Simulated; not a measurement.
# S4AlP, a composed functional: a self-consistent calculation at fixed positions

Program: an electronic-structure code (development build), plane waves with its own PAW datasets. The cell is a known structure type with other elements put in, at an estimated volume. It was generated, and needn't be a real material.

## Input

Lengths are in Å, energies in eV and positions fractional. Keys for the starting density, mixing and convergence are left out.

```yaml
crystal:
  lattice:
    - [0.0, 5.446666, 0.0]
    - [5.446666, 0.0, 0.0]
    - [2.723333, 2.723333, -4.386974]
  atoms:
    - { symbol: S, position: [0.3691, 0.4359, 0.7396] }
    - { symbol: S, position: [0.5641, 0.1087, 0.2604] }
    - { symbol: S, position: [0.8913, 0.8245, 0.7396] }
    - { symbol: S, position: [0.1755, 0.6309, 0.2604] }
    - { symbol: Al, position: [0.0, 0.0, 0.0] }
    - { symbol: P, position: [0.25, 0.75, 0.5] }
kpoints:
  mp_grid: { grid: [2, 2, 3], shift: [0, 0, 0] }
magnetization:
  spin_polarized: false
scf:
  occupations: { method: fermi_dirac, width: 0.0638 }
hamiltonian:
  pseudopotentials: { kind: paw }
  xc:
    exchange: pbe
    correlation: pbe
    exx: { coeff: 0.428, omega: 0.188 }
basis:
  ecutwfc: 420
```

## Result

The hybrid ran on the mesh above. Its free energy and density were then corrected to a 4×4×4 mesh, by adding the change that a PBE run showed between the two meshes.

- Free energy: -4909.8437 eV per cell, -818.3073 eV per atom (its zero depends on the PAW datasets)
- Valence electrons: 32
- k-points at the start of the run: 8
- Spin: not polarised

Electrons near each atom are the smooth valence density's integral over a sphere (radii in Å: S 1.32, Al 1.40, P 1.39). The spheres may overlap, only waves up to 11 Å⁻¹ are summed, and the values aren't ionic charges.

| Atom | Electrons |
|---|---|
| S 1 | 5.55 |
| S 2 | 5.55 |
| S 3 | 5.55 |
| S 4 | 5.55 |
| Al 5 | 2.00 |
| P 6 | 6.03 |

Long-wave Fourier components of the smooth valence density, as the integral over the cell of the density times exp(-iG·r), in electrons:

| h k l | d, Å | Re | Im |
|---|---|---|---|
| 0 1 0 | 4.628 | -0.32 | 5.59 |
| 0 1 1 | 4.628 | -0.32 | -5.59 |
| 1 0 0 | 4.628 | -0.32 | -5.59 |
| 1 0 1 | 4.628 | -0.32 | 5.59 |
| 0 0 1 | 4.387 | -2.84 | 0.00 |
| 1 1 1 | 3.851 | -1.93 | 0.00 |
| 1 -1 0 | 3.851 | -1.93 | 0.00 |
| 1 1 0 | 2.894 | 1.88 | 9.27 |
| 1 1 2 | 2.894 | 1.88 | -9.27 |
| 1 -1 1 | 2.894 | 1.88 | 9.27 |
| 1 -1 -1 | 2.894 | 1.88 | -9.27 |
| 0 2 1 | 2.723 | -6.11 | 0.00 |
| 2 0 1 | 2.723 | -6.11 | 0.00 |
| 0 1 2 | 2.577 | 0.92 | -0.12 |

This state isn't known to be the ground state.
